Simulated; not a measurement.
# Co3TbGa2, r2SCAN: a self-consistent calculation at fixed positions

Program: an electronic-structure code (development build), plane waves with its own PAW datasets. The cell matches entry 1524349 of the Crystallography Open Database, at 1.015 times its volume per atom.

## Input

Lengths are in Å, energies in eV and positions fractional. Keys for the starting density, mixing and convergence are left out.

```yaml
crystal:
  lattice:
    - [4.428366, 7.670152, 0.0]
    - [-4.428366, 7.670152, 0.0]
    - [0.0, 0.0, 4.083161]
  atoms:
    - { symbol: Co, position: [0.5, 0.5, 0.5] }
    - { symbol: Co, position: [0.5, 0.0, 0.5] }
    - { symbol: Co, position: [0.0, 0.5, 0.5] }
    - { symbol: Tb, position: [0.0, 0.0, 0.0] }
    - { symbol: Ga, position: [0.3333, 0.3334, 0.0] }
    - { symbol: Ga, position: [0.6666, 0.6667, 0.0] }
kpoints:
  mp_grid: { grid: [3, 3, 5], shift: [0.0, 0.0, 0.5] }
magnetization:
  spin_polarized: false
scf:
  occupations: { method: gaussian, width: 0.1144 }
  lower_state_search: standard
hamiltonian:
  pseudopotentials: { kind: paw }
  xc: r2scan
basis:
  ecutwfc: 500
```

## Result

- Free energy: -32908.3963 eV per cell, -5484.7327 eV per atom (its zero depends on the PAW datasets)
- Energy extrapolated to zero smearing: -32908.2818 eV per cell
- Valence electrons: 96
- k-points at the start of the run: 23 (the crystal's symmetry wasn't imposed)
- Spin: not polarised

Electrons near each atom are the smooth valence density's integral over a sphere (radii in Å: Co 1.39, Tb 1.40, Ga 1.40). The spheres may overlap, only waves up to 11 Å⁻¹ are summed, and the values aren't ionic charges.

| Atom | Electrons |
|---|---|
| Co 1 | 15.81 |
| Co 2 | 15.81 |
| Co 3 | 15.81 |
| Tb 4 | 16.61 |
| Ga 5 | 11.49 |
| Ga 6 | 11.49 |

Long-wave Fourier components of the smooth valence density, as its integral over the cell times exp(-iG·r), in electrons:

| h k l | d, Å | Re | Im |
|---|---|---|---|
| 0 1 0 | 7.670 | -11.3 | 0.00 |
| 1 0 0 | 7.670 | -11.3 | 0.00 |
| 1 1 0 | 7.670 | -11.3 | 0.00 |
| 1 -1 0 | 4.428 | 21.2 | 0.01 |
| 1 2 0 | 4.428 | 21.2 | -0.01 |
| 2 1 0 | 4.428 | 21.2 | 0.01 |
| 0 0 1 | 4.083 | -8.31 | 0.00 |
| 0 2 0 | 3.835 | 45.2 | 0.01 |
| 2 0 0 | 3.835 | 45.2 | -0.01 |
| 2 2 0 | 3.835 | 45.2 | 0.00 |
| 0 1 1 | 3.604 | 16.6 | 0.00 |
| 0 1 -1 | 3.604 | 16.6 | 0.00 |
| 1 0 1 | 3.604 | 16.6 | 0.00 |
| 1 0 -1 | 3.604 | 16.6 | 0.00 |

This state isn't known to be the ground state.
